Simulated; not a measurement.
# As3Ba2, PBEsol: a self-consistent calculation at fixed positions

Program: an electronic-structure code (development build), plane waves with its own PAW datasets. The cell is a known structure type with other elements put in, then strained and with its atoms displaced. It was generated, and needn't be a real material.

## Input

Lengths are in Å, energies in eV and positions fractional. Keys for the starting density, mixing and convergence are left out.

```yaml
crystal:
  lattice:
    - [-2.146675, 3.819174, 4.629569]
    - [4.313072, -0.081716, 0.074921]
    - [2.011194, 3.5501, -4.479618]
  atoms:
    - { symbol: As, position: [0.004841, 0.032472, 0.004966] }
    - { symbol: As, position: [0.691156, 0.472765, 0.714115] }
    - { symbol: As, position: [0.290534, 0.460064, 0.282564] }
    - { symbol: Ba, position: [0.696828, 0.228462, 0.280802] }
    - { symbol: Ba, position: [0.283889, 0.72243, 0.751052] }
kpoints:
  mp_grid: { grid: [3, 5, 3], shift: [0.5, 0.5, 0.0] }
magnetization:
  spin_polarized: false
scf:
  occupations: { method: fermi_dirac }
  lower_state_search: "off"
hamiltonian:
  pseudopotentials: { kind: paw }
  xc: pbesol
basis:
  ecutwfc: 420
```

## Result

- Free energy: -26167.9890 eV per cell, -5233.5978 eV per atom (its zero depends on the PAW datasets)
- Energy extrapolated to zero smearing: -26167.9303 eV per cell
- Valence electrons: 65
- k-points at the start of the run: 23
- Spin: not polarised

Electrons near each atom are the smooth valence density's integral over a sphere (radii in Å: As 1.40, Ba 1.40). The spheres may overlap, only waves up to 11 Å⁻¹ are summed, and the values aren't ionic charges.

| Atom | Electrons |
|---|---|
| As 1 | 13.80 |
| As 2 | 13.92 |
| As 3 | 13.97 |
| Ba 4 | 7.41 |
| Ba 5 | 7.43 |

Long-wave Fourier components of the smooth valence density, as its integral over the cell times exp(-iG·r), in electrons:

| h k l | d, Å | Re | Im |
|---|---|---|---|
| 1 0 0 | 5.862 | 1.22 | -1.11 |
| 0 0 1 | 5.628 | 6.24 | -0.32 |
| 1 0 -1 | 4.587 | 26.1 | -0.61 |
| 0 1 0 | 3.954 | -11.7 | -7.33 |
| 1 -1 -1 | 3.848 | -7.63 | 6.15 |
| 1 -1 0 | 3.782 | 9.90 | 1.62 |
| 1 0 1 | 3.680 | 0.94 | -2.41 |
| 0 1 1 | 3.658 | 5.60 | -2.23 |
| 1 1 0 | 2.933 | 21.0 | 0.53 |
| 0 1 -1 | 2.932 | 20.9 | 0.94 |
| 2 0 0 | 2.931 | -11.7 | -3.12 |
| 2 -1 -1 | 2.905 | 23.2 | 1.08 |
| 2 0 -1 | 2.867 | 5.55 | -0.27 |
| 0 0 2 | 2.814 | -13.8 | 0.21 |

This state isn't known to be the ground state.
